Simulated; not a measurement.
# H4ClBi2Pd, r2SCAN: a self-consistent calculation at fixed positions

Program: an electronic-structure code (development build), plane waves with its own PAW datasets. The cell is a known structure type with other elements put in, at an estimated volume. It was generated, and needn't be a real material.

## Input

Lengths are in Å, energies in eV and positions fractional. Keys for the starting density, mixing and convergence are left out.

```yaml
crystal:
  lattice:
    - [3.718349, 0.0, 0.0]
    - [0.0, 3.718349, 0.0]
    - [0.0, 0.0, 8.576874]
  atoms:
    - { symbol: H, position: [0.5, 0.0, 0.842] }
    - { symbol: H, position: [0.0, 0.5, 0.842] }
    - { symbol: H, position: [0.5, 0.0, 0.158] }
    - { symbol: H, position: [0.0, 0.5, 0.158] }
    - { symbol: Cl, position: [0.0, 0.0, 0.5] }
    - { symbol: Bi, position: [0.5, 0.5, 0.7187] }
    - { symbol: Bi, position: [0.5, 0.5, 0.2813] }
    - { symbol: Pd, position: [0.0, 0.0, 0.0] }
kpoints:
  mp_grid: { grid: [5, 5, 2], shift: [0.5, 0.5, 0.0] }
magnetization:
  spin_polarized: false
scf:
  occupations: { method: gaussian, width: 0.0623 }
  lower_state_search: "off"
hamiltonian:
  pseudopotentials: { kind: paw }
  xc: r2scan
basis:
  ecutwfc: 500
```

## Result

- Free energy: -32952.5471 eV per cell, -4119.0684 eV per atom (its zero depends on the PAW datasets)
- Energy extrapolated to zero smearing: -32952.5442 eV per cell
- Valence electrons: 59
- k-points at the start of the run: 12
- Spin: not polarised

Electrons near each atom are the smooth valence density's integral over a sphere (radii in Å: H 0.66, Cl 1.28, Bi 1.40, Pd 1.40). The spheres may overlap, only waves up to 11 Å⁻¹ are summed, and the values aren't ionic charges.

| Atom | Electrons |
|---|---|
| H 1 | 0.61 |
| H 2 | 0.61 |
| H 3 | 0.61 |
| H 4 | 0.61 |
| Cl 5 | 6.23 |
| Bi 6 | 12.70 |
| Bi 7 | 12.70 |
| Pd 8 | 17.04 |

Long-wave Fourier components of the smooth valence density, as its integral over the cell times exp(-iG·r), in electrons:

| h k l | d, Å | Re | Im |
|---|---|---|---|
| 0 0 1 | 8.577 | 7.31 | 0.00 |
| 0 0 2 | 4.288 | -1.24 | 0.00 |
| 0 1 0 | 3.718 | -1.10 | 0.00 |
| 1 0 0 | 3.718 | -1.10 | 0.00 |
| 0 1 1 | 3.412 | 12.2 | 0.00 |
| 0 1 -1 | 3.412 | 12.2 | 0.00 |
| 1 0 1 | 3.412 | 12.2 | 0.00 |
| 1 0 -1 | 3.412 | 12.2 | 0.00 |
| 0 0 3 | 2.859 | 13.6 | 0.00 |
| 0 1 2 | 2.809 | 27.8 | 0.00 |
| 0 1 -2 | 2.809 | 27.8 | 0.00 |
| 1 0 2 | 2.809 | 27.8 | 0.00 |
| 1 0 -2 | 2.809 | 27.8 | 0.00 |
| 1 1 0 | 2.629 | 24.4 | 0.00 |

This state isn't known to be the ground state.
